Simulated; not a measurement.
# Rh6P4Mg, PBE with spin-orbit coupling: a self-consistent calculation at fixed positions

Program: an electronic-structure code (development build), plane waves with its own PAW datasets. The cell is strained, with displaced atoms. It was generated, and needn't be a real material.

## Input

Lengths are in Å, energies in eV and positions fractional. Keys for the starting density, mixing and convergence are left out.

```yaml
crystal:
  lattice:
    - [3.437854, 6.139804, -0.187962]
    - [-3.484441, 6.166701, -0.131588]
    - [-0.028223, -0.092364, 3.583313]
  atoms:
    - { symbol: Rh, position: [0.182465, 0.59593, 0.498024] }
    - { symbol: Rh, position: [0.599257, 0.189741, 0.453664] }
    - { symbol: Rh, position: [0.15844, 0.21506, 0.457048] }
    - { symbol: Rh, position: [0.511609, 0.946205, 0.011943] }
    - { symbol: Rh, position: [0.938459, 0.505514, 0.993867] }
    - { symbol: Rh, position: [0.517412, 0.551222, 0.042046] }
    - { symbol: P, position: [0.356277, 0.307803, 0.981159] }
    - { symbol: Mg, position: [0.938547, 0.037032, 0.953948] }
    - { symbol: P, position: [0.832788, 0.353073, 0.528126] }
    - { symbol: P, position: [0.372568, 0.813151, 0.487364] }
    - { symbol: P, position: [0.812944, 0.801375, 0.526296] }
kpoints:
  mp_grid: { grid: [3, 3, 5], shift: [0.5, 0.0, 0.0] }
magnetization:
  noncollinear: true
  spin_orbit: true
scf:
  occupations: { method: fermi_dirac }
hamiltonian:
  pseudopotentials: { kind: paw_fr }
  xc: pbe
basis:
  ecutwfc: 420
```

## Result

- Free energy: -43380.4075 eV per cell, -3943.6734 eV per atom (its zero depends on the PAW datasets)
- Energy extrapolated to zero smearing: -43380.3289 eV per cell
- Valence electrons: 132
- k-points at the start of the run: 23
- Spin: spinor wavefunctions, with every site's spin moment under 0.01 μB

Electrons near each atom are the smooth valence density's integral over a sphere (radii in Å: Rh 1.40, P 1.39, Mg 1.40). The spheres may overlap, only waves up to 11 Å⁻¹ are summed, and the values aren't ionic charges.

| Atom | Electrons |
|---|---|
| Rh 1 | 16.56 |
| Rh 2 | 16.80 |
| Rh 3 | 16.95 |
| Rh 4 | 16.68 |
| Rh 5 | 16.71 |
| Rh 6 | 16.52 |
| P 7 | 5.57 |
| Mg 8 | 9.04 |
| P 9 | 5.70 |
| P 10 | 5.00 |
| P 11 | 5.03 |

Long-wave Fourier components of the smooth valence density, as its integral over the cell times exp(-iG·r), in electrons:

| h k l | d, Å | Re | Im |
|---|---|---|---|
| 1 1 0 | 6.147 | -12.3 | 3.33 |
| 0 1 0 | 6.053 | -11.0 | -11.4 |
| 1 0 0 | 6.010 | -7.20 | -4.63 |
| 0 0 1 | 3.579 | 3.00 | -7.45 |
| 1 2 0 | 3.539 | -6.25 | 3.83 |
| 2 1 0 | 3.514 | -9.92 | 1.03 |
| 1 -1 0 | 3.461 | -13.1 | 10.4 |
| 1 1 -1 | 3.165 | -2.06 | -20.7 |
| 1 0 -1 | 3.130 | -6.59 | 10.8 |
| 0 1 -1 | 3.096 | 1.70 | 14.4 |
| 2 2 0 | 3.074 | 8.26 | 20.3 |
| 0 1 1 | 3.066 | -5.76 | 17.4 |
| 0 2 0 | 3.026 | 15.8 | -20.6 |
| 1 1 1 | 3.026 | -3.22 | -18.7 |

This state isn't known to be the ground state.
